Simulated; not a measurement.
# As2Se2Tm2, LDA: a self-consistent calculation at fixed positions

Program: an electronic-structure code (development build), plane waves with its own PAW datasets. The cell is a known structure type with other elements put in, then strained and with its atoms displaced. It was generated, and needn't be a real material.

## Input

Lengths are in Å, energies in eV and positions fractional. Keys for the starting density, mixing and convergence are left out.

```yaml
crystal:
  lattice:
    - [3.946238, -0.038053, 0.005992]
    - [-0.038053, 3.778608, 0.029036]
    - [0.0126, 0.061056, 8.325681]
  atoms:
    - { symbol: As, position: [0.044693, 0.022695, 0.016828] }
    - { symbol: As, position: [0.624644, 0.519415, 0.013381] }
    - { symbol: Se, position: [0.451654, 0.002878, 0.590256] }
    - { symbol: Se, position: [0.942032, 0.439089, 0.383691] }
    - { symbol: Tm, position: [0.49532, 0.029149, 0.275985] }
    - { symbol: Tm, position: [0.956151, 0.521257, 0.728155] }
kpoints:
  mp_grid: { grid: [5, 5, 2], shift: [0.5, 0.5, 0.5] }
magnetization:
  spin_polarized: false
scf:
  occupations: { method: fermi_dirac }
  lower_state_search: "off"
hamiltonian:
  pseudopotentials: { kind: paw }
  xc: lda
basis:
  ecutwfc: 420
```

## Result

- Free energy: -45684.7698 eV per cell, -7614.1283 eV per atom (its zero depends on the PAW datasets)
- Energy extrapolated to zero smearing: -45684.4012 eV per cell
- Valence electrons: 108
- k-points at the start of the run: 25
- Spin: not polarised

Electrons near each atom are the smooth valence density's integral over a sphere (radii in Å: As 1.40, Se 1.40, Tm 1.40). The spheres may overlap, only waves up to 11 Å⁻¹ are summed, and the values aren't ionic charges.

| Atom | Electrons |
|---|---|
| As 1 | 14.15 |
| As 2 | 14.17 |
| Se 3 | 15.13 |
| Se 4 | 15.16 |
| Tm 5 | 21.15 |
| Tm 6 | 20.92 |

Long-wave Fourier components of the smooth valence density, as its integral over the cell times exp(-iG·r), in electrons:

| h k l | d, Å | Re | Im |
|---|---|---|---|
| 0 0 1 | 8.325 | -2.43 | -4.57 |
| 0 0 2 | 4.162 | -4.90 | -2.43 |
| 1 0 0 | 3.946 | 1.96 | 10.1 |
| 0 1 0 | 3.778 | 0.78 | -5.98 |
| 1 0 1 | 3.570 | 4.62 | 23.3 |
| 1 0 -1 | 3.561 | 4.62 | -15.2 |
| 0 1 1 | 3.460 | -10.5 | -16.2 |
| 0 1 -1 | 3.421 | 5.92 | 23.0 |
| 1 0 2 | 2.868 | -5.39 | 8.89 |
| 1 0 -2 | 2.859 | 4.32 | -9.68 |
| 0 1 2 | 2.819 | 8.68 | -10.7 |
| 0 1 -2 | 2.777 | -1.48 | 10.6 |
| 0 0 3 | 2.775 | 38.5 | -3.92 |
| 1 -1 0 | 2.756 | -31.5 | -19.4 |

This state isn't known to be the ground state.
